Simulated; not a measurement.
# Sr2TaNiO6, r2SCAN: a self-consistent calculation at fixed positions

Program: an electronic-structure code (development build), plane waves with its own PAW datasets. The cell is a known structure type with other elements put in, at an estimated volume. It was generated, and needn't be a real material.

## Input

Lengths are in Å, energies in eV and positions fractional. Keys for the starting density, mixing and convergence are left out.

```yaml
crystal:
  lattice:
    - [0.0, 5.649917, 0.0]
    - [5.649917, 0.0, 0.0]
    - [2.824958, 2.824958, -4.008492]
  atoms:
    - { symbol: Sr, position: [0.75, 0.25, 0.5] }
    - { symbol: Sr, position: [0.25, 0.75, 0.5] }
    - { symbol: Ta, position: [0.5, 0.5, 0.0] }
    - { symbol: Ni, position: [0.0, 0.0, 0.0] }
    - { symbol: O, position: [0.235, 0.235, 0.53] }
    - { symbol: O, position: [0.765, 0.765, 0.47] }
    - { symbol: O, position: [0.248, 0.248, 0.0] }
    - { symbol: O, position: [0.248, 0.752, 0.0] }
    - { symbol: O, position: [0.752, 0.752, 0.0] }
    - { symbol: O, position: [0.752, 0.248, 0.0] }
kpoints:
  mp_grid: { grid: [4, 4, 5], shift: [0.5, 0.5, 0.0] }
magnetization:
  spin_polarized: true
  magnetic_field: -140.72
scf:
  occupations: { method: methfessel_paxton, width: 0.1437 }
hamiltonian:
  pseudopotentials: { kind: paw }
  xc: r2scan
basis:
  ecutwfc: 500
```

## Result

- Free energy: -26322.5894 eV per cell, -2632.2589 eV per atom (its zero depends on the PAW datasets)
- Energy extrapolated to zero smearing: -26322.5884 eV per cell
- Valence electrons: 87
- k-points at the start of the run: 26
- Spin: collinear
- Total spin moment of the cell: about -1.0 μB

Electrons near each atom are the smooth valence density's integral over a sphere (radii in Å: Sr 1.40, Ta 1.40, Ni 1.38, O 0.95). The spheres may overlap, only waves up to 11 Å⁻¹ are summed, and the values aren't ionic charges. The spin moments are the program's own, from other spheres that don't overlap.

| Atom | Electrons | Spin moment, μB |
|---|---|---|
| Sr 1 | 7.98 | 0.00 |
| Sr 2 | 7.98 | 0.00 |
| Ta 3 | 11.47 | -0.03 |
| Ni 4 | 18.31 | -0.98 |
| O 5 | 5.71 | 0.04 |
| O 6 | 5.71 | 0.04 |
| O 7 | 5.73 | -0.01 |
| O 8 | 5.73 | 0.00 |
| O 9 | 5.73 | -0.01 |
| O 10 | 5.73 | 0.00 |

Long-wave Fourier components of the smooth valence density, as its integral over the cell times exp(-iG·r), in electrons:

| h k l | d, Å | Re | Im |
|---|---|---|---|
| 0 1 0 | 4.618 | 7.66 | 0.00 |
| 0 1 1 | 4.618 | 7.66 | 0.00 |
| 1 0 0 | 4.618 | 7.66 | 0.00 |
| 1 0 1 | 4.618 | 7.66 | 0.00 |
| 0 0 1 | 4.008 | 21.6 | 0.00 |
| 1 1 1 | 3.995 | 21.4 | 0.00 |
| 1 -1 0 | 3.995 | 21.4 | 0.00 |
| 1 1 0 | 2.830 | 19.0 | 0.00 |
| 1 -1 -1 | 2.830 | 19.0 | 0.00 |
| 1 1 2 | 2.830 | 19.0 | 0.00 |
| 1 -1 1 | 2.830 | 19.0 | 0.00 |
| 0 2 1 | 2.825 | 18.8 | 0.00 |
| 2 0 1 | 2.825 | 18.8 | 0.00 |
| 0 1 2 | 2.416 | 5.13 | 0.00 |

This state isn't known to be the ground state.
